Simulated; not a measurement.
# Ce4S8Cr4, PBE: a self-consistent calculation at fixed positions

Program: an electronic-structure code (development build), plane waves with its own PAW datasets. The cell is a known structure type with other elements put in, then strained and with its atoms displaced. It was generated, and needn't be a real material.

## Input

Lengths are in Å, energies in eV and positions fractional. Keys for the starting density, mixing and convergence are left out.

```yaml
crystal:
  lattice:
    - [6.764148, 0.017526, 0.001254]
    - [0.019336, 7.48796, 0.002234]
    - [-1.070169, -0.00068, 7.042123]
  atoms:
    - { symbol: Ce, position: [0.811653, 0.051165, 0.195663] }
    - { symbol: Ce, position: [0.195219, 0.554427, 0.290905] }
    - { symbol: Ce, position: [0.220584, 0.934068, 0.809668] }
    - { symbol: Ce, position: [0.812483, 0.453118, 0.704323] }
    - { symbol: S, position: [0.389844, 0.613899, 0.735692] }
    - { symbol: S, position: [0.589908, 0.120738, 0.778371] }
    - { symbol: S, position: [0.576862, 0.403631, 0.28504] }
    - { symbol: S, position: [0.405575, 0.877607, 0.218219] }
    - { symbol: Cr, position: [0.393099, 0.166708, 0.438421] }
    - { symbol: Cr, position: [0.571038, 0.654281, 0.067318] }
    - { symbol: Cr, position: [0.569097, 0.854718, 0.559624] }
    - { symbol: Cr, position: [0.416379, 0.333129, 0.952877] }
    - { symbol: S, position: [0.089017, 0.226942, 0.518228] }
    - { symbol: S, position: [0.925497, 0.731341, 0.012874] }
    - { symbol: S, position: [0.912918, 0.773849, 0.507909] }
    - { symbol: S, position: [0.092662, 0.271766, 0.003566] }
kpoints:
  mp_grid: { grid: [3, 3, 3], shift: [0.5, 0.0, 0.5] }
magnetization:
  spin_polarized: false
scf:
  occupations: { method: fermi_dirac }
  lower_state_search: "off"
hamiltonian:
  pseudopotentials: { kind: paw }
  xc: pbe
basis:
  ecutwfc: 420
```

## Result

- Free energy: -47045.1676 eV per cell, -2940.3230 eV per atom (its zero depends on the PAW datasets)
- Energy extrapolated to zero smearing: -47044.5045 eV per cell
- Valence electrons: 152
- k-points at the start of the run: 14
- Spin: not polarised

Electrons near each atom are the smooth valence density's integral over a sphere (radii in Å: Ce 1.40, S 1.32, Cr 1.40). The spheres may overlap, only waves up to 11 Å⁻¹ are summed, and the values aren't ionic charges.

| Atom | Electrons |
|---|---|
| Ce 1 | 9.23 |
| Ce 2 | 9.29 |
| Ce 3 | 9.29 |
| Ce 4 | 9.23 |
| S 5 | 5.34 |
| S 6 | 5.37 |
| S 7 | 5.38 |
| S 8 | 5.39 |
| Cr 9 | 13.20 |
| Cr 10 | 13.25 |
| Cr 11 | 13.11 |
| Cr 12 | 13.26 |
| S 13 | 5.40 |
| S 14 | 5.37 |
| S 15 | 5.33 |
| S 16 | 5.40 |

Long-wave Fourier components of the smooth valence density, as its integral over the cell times exp(-iG·r), in electrons:

| h k l | d, Å | Re | Im |
|---|---|---|---|
| 0 1 0 | 7.488 | -0.22 | 0.36 |
| 0 0 1 | 7.042 | 2.13 | -1.40 |
| 1 0 0 | 6.688 | -31.2 | -5.81 |
| 1 0 -1 | 5.259 | -0.59 | -0.48 |
| 0 1 1 | 5.131 | -14.5 | 2.11 |
| 0 1 -1 | 5.128 | -15.2 | -1.04 |
| 1 1 0 | 5.001 | -12.8 | -0.66 |
| 1 -1 0 | 4.975 | 11.4 | 0.23 |
| 1 0 1 | 4.522 | -1.57 | 0.32 |
| 1 1 -1 | 4.311 | 7.09 | 3.37 |
| 1 -1 -1 | 4.296 | 3.66 | 5.77 |
| 1 1 1 | 3.878 | 31.5 | -0.15 |
| 1 -1 1 | 3.864 | 28.0 | -5.04 |
| 0 2 0 | 3.744 | -9.72 | 0.76 |

This state isn't known to be the ground state.
